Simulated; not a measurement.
# Fe2Cr4Te8, PBE: a self-consistent calculation at fixed positions

Program: an electronic-structure code (development build), plane waves with its own PAW datasets. The cell is a known structure type with other elements put in, at an estimated volume. It was generated, and needn't be a real material.

## Input

Lengths are in Å, energies in eV and positions fractional. Keys for the starting density, mixing and convergence are left out.

```yaml
crystal:
  lattice:
    - [0.0, 5.54537, 5.54537]
    - [5.54537, 0.0, 5.54537]
    - [5.54537, 5.54537, 0.0]
  atoms:
    - { symbol: Fe, position: [0.125, 0.125, 0.125] }
    - { symbol: Fe, position: [0.875, 0.875, 0.875] }
    - { symbol: Cr, position: [0.5, 0.5, 0.5] }
    - { symbol: Cr, position: [0.0, 0.5, 0.5] }
    - { symbol: Cr, position: [0.5, 0.5, 0.0] }
    - { symbol: Cr, position: [0.5, 0.0, 0.5] }
    - { symbol: Te, position: [0.262, 0.262, 0.262] }
    - { symbol: Te, position: [0.286, 0.738, 0.738] }
    - { symbol: Te, position: [0.262, 0.262, 0.714] }
    - { symbol: Te, position: [0.738, 0.286, 0.738] }
    - { symbol: Te, position: [0.714, 0.262, 0.262] }
    - { symbol: Te, position: [0.738, 0.738, 0.738] }
    - { symbol: Te, position: [0.262, 0.714, 0.262] }
    - { symbol: Te, position: [0.738, 0.738, 0.286] }
kpoints:
  mp_grid: { grid: [3, 3, 3], shift: [0.0, 0.0, 0.0] }
magnetization:
  spin_polarized: false
scf:
  occupations: { method: fermi_dirac }
  lower_state_search: "off"
hamiltonian:
  pseudopotentials: { kind: paw }
  xc: pbe
basis:
  ecutwfc: 420
```

## Result

- Free energy: -78306.5558 eV per cell, -5593.3254 eV per atom (its zero depends on the PAW datasets)
- Energy extrapolated to zero smearing: -78305.9729 eV per cell
- Valence electrons: 216
- k-points at the start of the run: 4
- Spin: not polarised

Electrons near each atom are the smooth valence density's integral over a sphere (radii in Å: Fe 1.40, Cr 1.40, Te 1.40). The spheres may overlap, only waves up to 11 Å⁻¹ are summed, and the values aren't ionic charges.

| Atom | Electrons |
|---|---|
| Fe 1 | 15.42 |
| Fe 2 | 15.42 |
| Cr 3 | 13.45 |
| Cr 4 | 13.45 |
| Cr 5 | 13.45 |
| Cr 6 | 13.45 |
| Te 7 | 14.21 |
| Te 8 | 14.21 |
| Te 9 | 14.21 |
| Te 10 | 14.21 |
| Te 11 | 14.21 |
| Te 12 | 14.21 |
| Te 13 | 14.21 |
| Te 14 | 14.21 |

Long-wave Fourier components of the smooth valence density, as the integral over the cell of the density times exp(-iG·r), in electrons:

| h k l | d, Å | Re | Im |
|---|---|---|---|
| 0 0 1 | 6.403 | -17.0 | 0.00 |
| 0 1 0 | 6.403 | -17.0 | 0.00 |
| 1 0 0 | 6.403 | -17.0 | 0.00 |
| 1 1 1 | 6.403 | 17.0 | 0.00 |
| 0 1 -1 | 3.921 | 27.9 | 0.00 |
| 1 0 -1 | 3.921 | 27.9 | 0.00 |
| 1 1 2 | 3.921 | -27.9 | 0.00 |
| 1 -1 0 | 3.921 | 27.9 | 0.00 |
| 1 2 1 | 3.921 | -27.9 | 0.00 |
| 2 1 1 | 3.921 | -27.9 | 0.00 |
| 0 1 2 | 3.344 | -34.0 | 0.00 |
| 0 2 1 | 3.344 | -34.0 | 0.00 |
| 1 0 2 | 3.344 | -34.0 | 0.00 |
| 1 1 -1 | 3.344 | 34.0 | 0.00 |

This state isn't known to be the ground state. Spin polarisation was switched off, and a magnetic state may lie much lower.
